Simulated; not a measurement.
# O8Cd4Sn2, revPBE: a self-consistent calculation at fixed positions

Program: an electronic-structure code (development build), plane waves with its own PAW datasets. The cell is strained, with displaced atoms. It was generated, and needn't be a real material.

## Input

Lengths are in Å, energies in eV and positions fractional. Keys for the starting density, mixing and convergence are left out.

```yaml
crystal:
  lattice:
    - [5.530515, 0.037074, 0.053804]
    - [0.0661, 9.710428, -0.21636]
    - [0.030977, -0.069866, 3.151036]
  atoms:
    - { symbol: O, position: [0.361944, 0.30708, 0.981684] }
    - { symbol: O, position: [0.639897, 0.703621, 0.998316] }
    - { symbol: O, position: [0.86207, 0.181163, 0.023063] }
    - { symbol: O, position: [0.122645, 0.797642, 0.011268] }
    - { symbol: Cd, position: [0.060729, 0.328526, 0.511767] }
    - { symbol: Cd, position: [0.927607, 0.684283, 0.498333] }
    - { symbol: Cd, position: [0.570596, 0.18628, 0.507585] }
    - { symbol: Cd, position: [0.43833, 0.824481, 0.509623] }
    - { symbol: Sn, position: [0.000568, 0.002012, 0.976525] }
    - { symbol: Sn, position: [0.506123, 0.50877, 0.011255] }
    - { symbol: O, position: [0.216701, 0.049376, 0.50542] }
    - { symbol: O, position: [0.778814, 0.945674, 0.530857] }
    - { symbol: O, position: [0.711156, 0.45127, 0.494954] }
    - { symbol: O, position: [0.282396, 0.557119, 0.507148] }
kpoints:
  mp_grid: { grid: [3, 2, 6], shift: [0.5, 0.0, 0.0] }
magnetization:
  spin_polarized: false
scf:
  occupations: { method: fermi_dirac, width: 0.0526 }
  lower_state_search: "off"
hamiltonian:
  pseudopotentials: { kind: paw }
  xc: revpbe
basis:
  ecutwfc: 420
```

## Result

- Free energy: -49647.5355 eV per cell, -3546.2525 eV per atom (its zero depends on the PAW datasets)
- Energy extrapolated to zero smearing: -49647.5355 eV per cell
- Valence electrons: 156
- k-points at the start of the run: 20
- Spin: not polarised

Electrons near each atom are the smooth valence density's integral over a sphere (radii in Å: O 0.95, Cd 1.40, Sn 1.40). The spheres may overlap, only waves up to 11 Å⁻¹ are summed, and the values aren't ionic charges.

| Atom | Electrons |
|---|---|
| O 1 | 5.69 |
| O 2 | 5.74 |
| O 3 | 5.78 |
| O 4 | 5.70 |
| Cd 5 | 18.69 |
| Cd 6 | 18.86 |
| Cd 7 | 18.79 |
| Cd 8 | 18.77 |
| Sn 9 | 13.14 |
| Sn 10 | 12.90 |
| O 11 | 5.75 |
| O 12 | 5.76 |
| O 13 | 5.77 |
| O 14 | 5.74 |

Long-wave Fourier components of the smooth valence density, as its integral over the cell times exp(-iG·r), in electrons:

| h k l | d, Å | Re | Im |
|---|---|---|---|
| 0 1 0 | 9.703 | -0.11 | 1.59 |
| 1 0 0 | 5.529 | 0.11 | 2.82 |
| 0 2 0 | 4.851 | -20.3 | 0.98 |
| 1 1 0 | 4.833 | 4.05 | 0.32 |
| 1 -1 0 | 4.775 | 4.92 | 0.36 |
| 1 2 0 | 3.672 | 17.1 | -1.86 |
| 1 -2 0 | 3.621 | -15.5 | -2.15 |
| 0 3 0 | 3.234 | 0.15 | -1.27 |
| 0 0 1 | 3.148 | -38.9 | 3.73 |
| 0 1 -1 | 3.035 | 0.09 | -2.07 |
| 0 1 1 | 2.956 | 1.48 | 2.55 |
| 1 3 0 | 2.809 | 53.2 | -9.26 |
| 1 -3 0 | 2.775 | 52.1 | 5.03 |
| 2 0 0 | 2.765 | 31.4 | -0.89 |

This state isn't known to be the ground state.
